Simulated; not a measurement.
# O6Li2I2, LDA: a self-consistent calculation at fixed positions

Program: an electronic-structure code (development build), plane waves with its own PAW datasets. The cell is a slab in vacuum. It was generated, and needn't be a real material.

## Input

Lengths are in Å, energies in eV and positions fractional. Keys for the starting density, mixing and convergence are left out.

```yaml
crystal:
  lattice:
    - [7.437262, 0.0, 0.0]
    - [-1.573692, 7.162563, 0.0]
    - [0.0, 0.0, 13.388472]
  atoms:
    - { symbol: O, position: [0.851814, 0.886355, 0.094926] }
    - { symbol: O, position: [0.827862, 0.275701, 0.026541] }
    - { symbol: O, position: [0.204311, 0.139343, 0.04579] }
    - { symbol: O, position: [0.385822, 0.829807, 0.021406] }
    - { symbol: O, position: [0.430202, 0.440996, 0.076639] }
    - { symbol: O, position: [0.090522, 0.599068, 0.065298] }
    - { symbol: Li, position: [0.124835, 0.843335, 0.055936] }
    - { symbol: Li, position: [0.305953, 0.663275, 0.151107] }
    - { symbol: I, position: [0.967488, 0.365719, 0.138595] }
    - { symbol: I, position: [0.449423, 0.236885, 0.049923] }
kpoints:
  mp_grid: { grid: [3, 3, 1], shift: [0.0, 0.0, 0.0] }
magnetization:
  spin_polarized: false
scf:
  occupations: { method: fermi_dirac, width: 0.0131 }
  lower_state_search: "off"
hamiltonian:
  pseudopotentials: { kind: paw }
  xc: lda
basis:
  ecutwfc: 420
```

## Result

- Free energy: -18426.1752 eV per cell, -1842.6175 eV per atom (its zero depends on the PAW datasets)
- Energy extrapolated to zero smearing: -18426.1630 eV per cell
- Valence electrons: 76
- k-points at the start of the run: 5
- Spin: not polarised

Electrons near each atom are the smooth valence density's integral over a sphere (radii in Å: O 0.95, Li 1.40, I 1.40). The spheres may overlap, only waves up to 11 Å⁻¹ are summed, and the values aren't ionic charges.

| Atom | Electrons |
|---|---|
| O 1 | 5.18 |
| O 2 | 5.53 |
| O 3 | 5.63 |
| O 4 | 5.28 |
| O 5 | 5.98 |
| O 6 | 5.52 |
| Li 7 | 3.55 |
| Li 8 | 2.86 |
| I 9 | 15.27 |
| I 10 | 16.46 |

Long-wave Fourier components of the smooth valence density, as the integral over the cell of the density times exp(-iG·r), in electrons:

| h k l | d, Å | Re | Im |
|---|---|---|---|
| 0 0 1 | 13.389 | 63.9 | -32.5 |
| 1 0 0 | 7.264 | 4.62 | -10.8 |
| 0 1 0 | 7.163 | -8.60 | -21.5 |
| 0 0 2 | 6.694 | 35.9 | -48.1 |
| 1 0 1 | 6.385 | -2.58 | -19.0 |
| 1 0 -1 | 6.385 | 2.28 | -2.17 |
| 0 1 1 | 6.316 | -13.9 | -9.67 |
| 0 1 -1 | 6.316 | 4.85 | -25.9 |
| 1 -1 0 | 5.755 | -9.92 | -2.82 |
| 1 -1 1 | 5.287 | -3.17 | -0.31 |
| 1 -1 -1 | 5.287 | -9.91 | -11.0 |
| 1 0 2 | 4.923 | -14.9 | -18.3 |
| 1 0 -2 | 4.923 | -4.73 | -0.89 |
| 0 1 2 | 4.891 | -9.27 | 0.08 |

This state isn't known to be the ground state.
